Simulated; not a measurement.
# BaTe, r2SCAN: a self-consistent calculation at fixed positions

Program: an electronic-structure code (development build), plane waves with its own PAW datasets. The cell is a known structure type with other elements put in, then strained and with its atoms displaced. It was generated, and needn't be a real material.

## Input

Lengths are in Å, energies in eV and positions fractional. Keys for the starting density, mixing and convergence are left out.

```yaml
crystal:
  lattice:
    - [0.005327, 3.437477, 3.473348]
    - [3.400098, 0.053488, 3.425187]
    - [3.440948, 3.430166, 0.012638]
  atoms:
    - { symbol: Ba, position: [0.02443, 0.994917, 0.926217] }
    - { symbol: Te, position: [0.495014, 0.512552, 0.537663] }
kpoints:
  mp_grid: { grid: [5, 5, 5], shift: [0.0, 0.0, 0.0] }
magnetization:
  spin_polarized: false
scf:
  occupations: { method: fermi_dirac }
  lower_state_search: "off"
hamiltonian:
  pseudopotentials: { kind: paw }
  xc: r2scan
basis:
  ecutwfc: 500
```

## Result

- Free energy: -12962.9360 eV per cell, -6481.4680 eV per atom (its zero depends on the PAW datasets)
- Energy extrapolated to zero smearing: -12962.9360 eV per cell
- Valence electrons: 26
- k-points at the start of the run: 63
- Spin: not polarised

Electrons near each atom are the smooth valence density's integral over a sphere (radii in Å: Ba 1.40, Te 1.40). The spheres may overlap, only waves up to 11 Å⁻¹ are summed, and the values aren't ionic charges.

| Atom | Electrons |
|---|---|
| Ba 1 | 7.41 |
| Te 2 | 14.30 |

Long-wave Fourier components of the smooth valence density, as its integral over the cell times exp(-iG·r), in electrons:

| h k l | d, Å | Re | Im |
|---|---|---|---|
| 1 1 1 | 3.979 | -6.37 | 5.02 |
| 1 0 0 | 3.971 | -6.60 | -1.15 |
| 0 0 1 | 3.960 | -6.75 | 5.04 |
| 0 1 0 | 3.897 | -6.48 | 1.07 |
| 1 1 0 | 3.442 | 14.9 | -1.02 |
| 0 1 1 | 3.417 | 13.7 | -1.31 |
| 1 0 1 | 3.406 | 14.3 | -0.89 |
| 2 1 1 | 2.443 | 9.46 | -1.51 |
| 1 0 -1 | 2.438 | 9.04 | 0.79 |
| 1 1 2 | 2.429 | 8.00 | -2.25 |
| 1 2 1 | 2.413 | 8.91 | -1.92 |
| 0 1 -1 | 2.400 | 9.20 | 0.33 |
| 1 -1 0 | 2.396 | 9.33 | 0.45 |
| 2 1 0 | 2.086 | -5.07 | -0.23 |

This state isn't known to be the ground state.
